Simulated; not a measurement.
# K2S8Ce2Si2, r2SCAN: a self-consistent calculation at fixed positions

Program: an electronic-structure code (development build), plane waves with its own PAW datasets. The cell is strained, with displaced atoms. It was generated, and needn't be a real material.

## Input

Lengths are in Å, energies in eV and positions fractional. Keys for the starting density, mixing and convergence are left out.

```yaml
crystal:
  lattice:
    - [6.545786, 0.036127, -0.068443]
    - [0.036518, 6.783731, 0.154631]
    - [-2.711064, 0.179656, 8.13195]
  atoms:
    - { symbol: K, position: [0.715825, 0.278912, 0.920803] }
    - { symbol: K, position: [0.276369, 0.726418, 0.07694] }
    - { symbol: S, position: [0.995042, 0.990757, 0.274336] }
    - { symbol: S, position: [0.01775, 0.492504, 0.744886] }
    - { symbol: S, position: [0.990262, 0.97484, 0.726095] }
    - { symbol: S, position: [0.982951, 0.530679, 0.28167] }
    - { symbol: Ce, position: [0.753359, 0.237221, 0.458784] }
    - { symbol: Ce, position: [0.232544, 0.714255, 0.545886] }
    - { symbol: Si, position: [0.206565, 0.231627, 0.302441] }
    - { symbol: Si, position: [0.792335, 0.735276, 0.675611] }
    - { symbol: S, position: [0.436717, 0.240494, 0.176607] }
    - { symbol: S, position: [0.584777, 0.745657, 0.833576] }
    - { symbol: S, position: [0.401716, 0.240138, 0.57152] }
    - { symbol: S, position: [0.594228, 0.752234, 0.449192] }
kpoints:
  mp_grid: { grid: [3, 3, 3], shift: [0.0, 0.0, 0.5] }
magnetization:
  spin_polarized: false
scf:
  occupations: { method: fermi_dirac }
  lower_state_search: standard
hamiltonian:
  pseudopotentials: { kind: paw }
  xc: r2scan
basis:
  ecutwfc: 500
```

## Result

- Free energy: -24809.5755 eV per cell, -1772.1125 eV per atom (its zero depends on the PAW datasets)
- Energy extrapolated to zero smearing: -24809.2942 eV per cell
- Valence electrons: 98
- k-points at the start of the run: 14
- Spin: not polarised

Electrons near each atom are the smooth valence density's integral over a sphere (radii in Å: K 1.40, S 1.32, Ce 1.40, Si 1.40). The spheres may overlap, only waves up to 11 Å⁻¹ are summed, and the values aren't ionic charges.

| Atom | Electrons |
|---|---|
| K 1 | 7.82 |
| K 2 | 7.81 |
| S 3 | 5.44 |
| S 4 | 5.47 |
| S 5 | 5.53 |
| S 6 | 5.34 |
| Ce 7 | 9.27 |
| Ce 8 | 9.28 |
| Si 9 | 3.73 |
| Si 10 | 4.44 |
| S 11 | 5.49 |
| S 12 | 5.41 |
| S 13 | 5.40 |
| S 14 | 5.63 |

Long-wave Fourier components of the smooth valence density, as its integral over the cell times exp(-iG·r), in electrons:

| h k l | d, Å | Re | Im |
|---|---|---|---|
| 0 0 1 | 8.097 | -15.7 | 0.91 |
| 0 1 0 | 6.778 | -3.26 | 1.81 |
| 1 0 0 | 6.187 | 2.65 | 0.98 |
| 1 0 -1 | 5.941 | 4.40 | -0.27 |
| 0 1 1 | 5.321 | -8.20 | -1.96 |
| 0 1 -1 | 5.081 | 4.87 | 1.47 |
| 1 1 0 | 4.628 | 14.6 | 4.49 |
| 1 -1 0 | 4.513 | -14.6 | -0.89 |
| 1 -1 -1 | 4.490 | 1.57 | -1.91 |
| 1 1 -1 | 4.445 | 0.01 | -2.19 |
| 1 0 1 | 4.286 | -9.22 | -0.23 |
| 0 0 2 | 4.048 | 2.21 | 0.25 |
| 1 0 -2 | 4.047 | 3.95 | -0.70 |
| 1 1 1 | 3.694 | 3.98 | -2.72 |

This state isn't known to be the ground state.
